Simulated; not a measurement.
# Au4Se8Na4, PBE: a self-consistent calculation at fixed positions

Program: an electronic-structure code (development build), plane waves with its own PAW datasets. The cell is strained, with displaced atoms. It was generated, and needn't be a real material.

## Input

Lengths are in Å, energies in eV and positions fractional. Keys for the starting density, mixing and convergence are left out.

```yaml
crystal:
  lattice:
    - [7.231398, -0.015962, -0.006234]
    - [-0.019119, 8.393053, -0.049905]
    - [-1.832884, -0.034631, 6.433548]
  atoms:
    - { symbol: Au, position: [0.221029, 0.632058, 0.023509] }
    - { symbol: Au, position: [0.788954, 0.122068, 0.498987] }
    - { symbol: Au, position: [0.78267, 0.377325, 0.981181] }
    - { symbol: Au, position: [0.208428, 0.873112, 0.496211] }
    - { symbol: Se, position: [0.418929, 0.832391, 0.235093] }
    - { symbol: Se, position: [0.590856, 0.328107, 0.239041] }
    - { symbol: Se, position: [0.576618, 0.159423, 0.743776] }
    - { symbol: Se, position: [0.420475, 0.648157, 0.74542] }
    - { symbol: Na, position: [0.26931, 0.360427, 0.505381] }
    - { symbol: Na, position: [0.736525, 0.866344, 0.038504] }
    - { symbol: Na, position: [0.7127, 0.629522, 0.495432] }
    - { symbol: Na, position: [0.265151, 0.153209, 0.977625] }
    - { symbol: Se, position: [0.977392, 0.566189, 0.205969] }
    - { symbol: Se, position: [0.010278, 0.078967, 0.293614] }
    - { symbol: Se, position: [0.031306, 0.426013, 0.771031] }
    - { symbol: Se, position: [0.994392, 0.936392, 0.732971] }
kpoints:
  mp_grid: { grid: [3, 2, 3], shift: [0.5, 0.5, 0.0] }
magnetization:
  spin_polarized: false
scf:
  occupations: { method: fermi_dirac }
  lower_state_search: "off"
hamiltonian:
  pseudopotentials: { kind: paw }
  xc: pbe
basis:
  ecutwfc: 420
```

## Result

- Free energy: -102303.0102 eV per cell, -6393.9381 eV per atom (its zero depends on the PAW datasets)
- Energy extrapolated to zero smearing: -102303.0052 eV per cell
- Valence electrons: 240
- k-points at the start of the run: 9
- Spin: not polarised

Electrons near each atom are the smooth valence density's integral over a sphere (radii in Å: Au 1.40, Se 1.40, Na 1.40). The spheres may overlap, only waves up to 11 Å⁻¹ are summed, and the values aren't ionic charges.

| Atom | Electrons |
|---|---|
| Au 1 | 17.95 |
| Au 2 | 17.96 |
| Au 3 | 17.92 |
| Au 4 | 17.83 |
| Se 5 | 15.07 |
| Se 6 | 14.99 |
| Se 7 | 15.00 |
| Se 8 | 14.91 |
| Na 9 | 8.27 |
| Na 10 | 8.25 |
| Na 11 | 8.23 |
| Na 12 | 8.26 |
| Se 13 | 15.15 |
| Se 14 | 15.14 |
| Se 15 | 14.99 |
| Se 16 | 15.03 |

Long-wave Fourier components of the smooth valence density, as the integral over the cell of the density times exp(-iG·r), in electrons:

| h k l | d, Å | Re | Im |
|---|---|---|---|
| 0 1 0 | 8.393 | -0.93 | -2.68 |
| 1 0 0 | 6.953 | 17.9 | -0.87 |
| 0 0 1 | 6.432 | 1.17 | -0.74 |
| 1 0 -1 | 5.541 | -4.61 | 0.27 |
| 1 -1 0 | 5.374 | -38.7 | 2.85 |
| 1 1 0 | 5.334 | 44.1 | -0.63 |
| 0 1 -1 | 5.135 | -40.1 | 3.19 |
| 0 1 1 | 5.076 | -27.8 | 1.22 |
| 1 1 -1 | 4.633 | -5.60 | 1.06 |
| 1 -1 -1 | 4.615 | -7.80 | -6.81 |
| 0 2 0 | 4.196 | 3.77 | -2.64 |
| 1 0 1 | 4.183 | 2.00 | 0.05 |
| 1 -1 1 | 3.762 | -33.0 | 1.40 |
| 1 1 1 | 3.725 | -33.6 | 0.74 |

This state isn't known to be the ground state.
